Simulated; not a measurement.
# Sr2H2I2, a composed functional: a self-consistent calculation at fixed positions

Program: an electronic-structure code (development build), plane waves with its own PAW datasets. The cell is strained, with displaced atoms. It was generated, and needn't be a real material.

## Input

Lengths are in Å, energies in eV and positions fractional. Keys for the starting density, mixing and convergence are left out.

```yaml
crystal:
  lattice:
    - [4.414116, -0.000321, -0.000579]
    - [-0.000321, 4.41491, -0.00021]
    - [-0.00112, -0.000407, 8.531371]
  atoms:
    - { symbol: Sr, position: [0.02837, 0.485266, 0.219597] }
    - { symbol: Sr, position: [0.520228, 0.918959, 0.78995] }
    - { symbol: H, position: [0.06339, 0.924806, 0.960643] }
    - { symbol: H, position: [0.4639, 0.505408, 0.000713] }
    - { symbol: I, position: [0.00093, 0.443172, 0.683902] }
    - { symbol: I, position: [0.491154, 0.019015, 0.30501] }
kpoints:
  mp_grid: { grid: [4, 4, 2], shift: [0.0, 0.0, 0.5] }
magnetization:
  spin_polarized: false
scf:
  occupations: { method: methfessel_paxton, width: 0.0234 }
  lower_state_search: "off"
hamiltonian:
  pseudopotentials: { kind: paw }
  xc: { exchange: { slater: 0.49, rpw86: 0.51 }, correlation: lyp }
basis:
  ecutwfc: 420
```

## Result

- Free energy: -21879.5922 eV per cell, -3646.5987 eV per atom (its zero depends on the PAW datasets)
- Energy extrapolated to zero smearing: -21879.5922 eV per cell
- Valence electrons: 56
- k-points at the start of the run: 16
- Spin: not polarised

Electrons near each atom are the smooth valence density's integral over a sphere (radii in Å: Sr 1.40, H 0.66, I 1.40). The spheres may overlap, only waves up to 11 Å⁻¹ are summed, and the values aren't ionic charges.

| Atom | Electrons |
|---|---|
| Sr 1 | 8.00 |
| Sr 2 | 8.00 |
| H 3 | 0.59 |
| H 4 | 0.59 |
| I 5 | 15.17 |
| I 6 | 15.19 |

Long-wave Fourier components of the smooth valence density, as its integral over the cell times exp(-iG·r), in electrons:

| h k l | d, Å | Re | Im |
|---|---|---|---|
| 0 0 1 | 8.531 | -5.77 | -0.22 |
| 0 1 0 | 4.415 | -0.17 | -3.08 |
| 1 0 0 | 4.414 | -0.08 | -1.75 |
| 0 0 2 | 4.266 | -28.2 | -0.16 |
| 0 1 -1 | 3.921 | 1.50 | 14.3 |
| 1 0 -1 | 3.921 | 1.04 | -11.9 |
| 0 1 1 | 3.921 | -0.38 | -7.60 |
| 1 0 1 | 3.920 | -3.55 | 11.2 |
| 1 -1 0 | 3.122 | -27.3 | 5.59 |
| 1 1 0 | 3.121 | -27.9 | -4.10 |
| 0 1 -2 | 3.068 | 2.49 | -15.7 |
| 1 0 -2 | 3.068 | 0.79 | 18.1 |
| 0 1 2 | 3.067 | -4.13 | 19.9 |
| 1 0 2 | 3.067 | 0.55 | -17.6 |

This state isn't known to be the ground state.
